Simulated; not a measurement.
# Zn2Na2Sb2, LDA: a self-consistent calculation at fixed positions

Program: an electronic-structure code (development build), plane waves with its own PAW datasets. The cell matches entry 7221369 of the Crystallography Open Database, at 0.980 times its volume per atom.

## Input

Lengths are in Å, energies in eV and positions fractional. Keys for the starting density, mixing and convergence are left out.

```yaml
crystal:
  lattice:
    - [4.410833, 0.0, 0.0]
    - [0.0, 4.410833, 0.0]
    - [0.0, 0.0, 7.440797]
  atoms:
    - { symbol: Zn, position: [0.75, 0.25, 0.5] }
    - { symbol: Zn, position: [0.25, 0.75, 0.5] }
    - { symbol: Na, position: [0.25, 0.25, 0.153] }
    - { symbol: Na, position: [0.75, 0.75, 0.847] }
    - { symbol: Sb, position: [0.25, 0.25, 0.721] }
    - { symbol: Sb, position: [0.75, 0.75, 0.279] }
kpoints:
  mp_grid: { grid: [4, 4, 3], shift: [0.5, 0.5, 0.5] }
magnetization:
  spin_polarized: false
scf:
  occupations: { method: fermi_dirac }
  lower_state_search: "off"
hamiltonian:
  pseudopotentials: { kind: paw }
  xc: lda
basis:
  ecutwfc: 420
```

## Result

- Free energy: -22099.2644 eV per cell, -3683.2107 eV per atom (its zero depends on the PAW datasets)
- Energy extrapolated to zero smearing: -22099.2637 eV per cell
- Valence electrons: 72
- k-points at the start of the run: 6
- Spin: not polarised

Electrons near each atom are the smooth valence density's integral over a sphere (radii in Å: Zn 1.40, Na 1.40, Sb 1.40). The spheres may overlap, only waves up to 11 Å⁻¹ are summed, and the values aren't ionic charges.

| Atom | Electrons |
|---|---|
| Zn 1 | 11.23 |
| Zn 2 | 11.23 |
| Na 3 | 8.25 |
| Na 4 | 8.25 |
| Sb 5 | 13.20 |
| Sb 6 | 13.20 |

Long-wave Fourier components of the smooth valence density, as its integral over the cell times exp(-iG·r), in electrons:

| h k l | d, Å | Re | Im |
|---|---|---|---|
| 0 0 1 | 7.441 | -17.7 | 0.00 |
| 0 1 1 | 3.794 | 9.01 | 0.00 |
| 0 1 -1 | 3.794 | -9.01 | 0.00 |
| 1 0 1 | 3.794 | 9.01 | 0.00 |
| 1 0 -1 | 3.794 | -9.01 | 0.00 |
| 0 0 2 | 3.720 | -5.86 | 0.00 |
| 1 1 0 | 3.119 | -14.6 | 0.00 |
| 1 -1 0 | 3.119 | 14.6 | 0.00 |
| 1 1 1 | 2.877 | -20.8 | 0.00 |
| 1 1 -1 | 2.877 | -20.8 | 0.00 |
| 1 -1 1 | 2.877 | 20.8 | 0.00 |
| 1 -1 -1 | 2.877 | 20.8 | 0.00 |
| 0 1 2 | 2.844 | -18.2 | 0.00 |
| 0 1 -2 | 2.844 | 18.2 | 0.00 |

This state isn't known to be the ground state.
